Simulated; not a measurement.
# La9Os4, PBE: a self-consistent calculation at fixed positions

Program: an electronic-structure code (development build), plane waves with its own PAW datasets. The cell is a known structure type with other elements put in, then strained and with its atoms displaced. It was generated, and needn't be a real material.

## Input

Lengths are in Å, energies in eV and positions fractional. Keys for the starting density, mixing and convergence are left out.

```yaml
crystal:
  lattice:
    - [0.087479, 0.060774, 5.033098]
    - [6.116565, -5.883634, 2.547927]
    - [5.880934, 5.735482, -2.342356]
  atoms:
    - { symbol: La, position: [0.38531, 0.720385, 0.528259] }
    - { symbol: La, position: [0.116528, 0.471566, 0.713653] }
    - { symbol: La, position: [0.585127, 0.269827, 0.470025] }
    - { symbol: La, position: [0.866798, 0.530867, 0.270558] }
    - { symbol: La, position: [0.492838, 0.009629, 0.996756] }
    - { symbol: Os, position: [0.262182, 0.135507, 0.663099] }
    - { symbol: Os, position: [0.397397, 0.33458, 0.120158] }
    - { symbol: Os, position: [0.738438, 0.870825, 0.335766] }
    - { symbol: Os, position: [0.605311, 0.652588, 0.872172] }
    - { symbol: La, position: [0.095849, 0.079296, 0.286095] }
    - { symbol: La, position: [0.186168, 0.715999, 0.086545] }
    - { symbol: La, position: [0.892483, 0.911031, 0.70421] }
    - { symbol: La, position: [0.824448, 0.278934, 0.931684] }
kpoints:
  mp_grid: { grid: [4, 2, 2], shift: [0.0, 0.0, 0.5] }
magnetization:
  spin_polarized: false
scf:
  occupations: { method: gaussian, width: 0.0348 }
  lower_state_search: "off"
hamiltonian:
  pseudopotentials: { kind: paw }
  xc: pbe
basis:
  ecutwfc: 420
```

## Result

- Free energy: -101787.9306 eV per cell, -7829.8408 eV per atom (its zero depends on the PAW datasets)
- Energy extrapolated to zero smearing: -101787.9263 eV per cell
- Valence electrons: 163
- k-points at the start of the run: 8
- Spin: not polarised

Electrons near each atom are the smooth valence density's integral over a sphere (radii in Å: La 1.40, Os 1.40). The spheres may overlap, only waves up to 11 Å⁻¹ are summed, and the values aren't ionic charges.

| Atom | Electrons |
|---|---|
| La 1 | 8.37 |
| La 2 | 8.35 |
| La 3 | 8.35 |
| La 4 | 8.35 |
| La 5 | 8.43 |
| Os 6 | 14.75 |
| Os 7 | 14.76 |
| Os 8 | 14.75 |
| Os 9 | 14.69 |
| La 10 | 8.36 |
| La 11 | 8.33 |
| La 12 | 8.33 |
| La 13 | 8.38 |

Long-wave Fourier components of the smooth valence density, as its integral over the cell times exp(-iG·r), in electrons:

| h k l | d, Å | Re | Im |
|---|---|---|---|
| 0 1 0 | 8.473 | 4.54 | -1.14 |
| 0 0 1 | 8.259 | 5.20 | -0.72 |
| 0 1 1 | 5.995 | -12.4 | -2.91 |
| 0 1 -1 | 5.837 | -13.8 | -0.54 |
| 1 1 0 | 4.697 | -14.1 | 1.38 |
| 1 0 0 | 4.662 | -13.4 | -0.46 |
| 1 0 -1 | 4.581 | -16.7 | 1.17 |
| 1 1 -1 | 4.578 | -13.8 | -0.56 |
| 0 2 0 | 4.237 | -11.6 | -2.43 |
| 0 0 2 | 4.129 | -8.36 | -2.29 |
| 0 2 1 | 3.811 | 16.7 | -0.66 |
| 0 1 2 | 3.752 | -20.7 | -1.84 |
| 0 2 -1 | 3.730 | -20.2 | -1.14 |
| 1 1 1 | 3.720 | 18.8 | -2.73 |

This state isn't known to be the ground state.
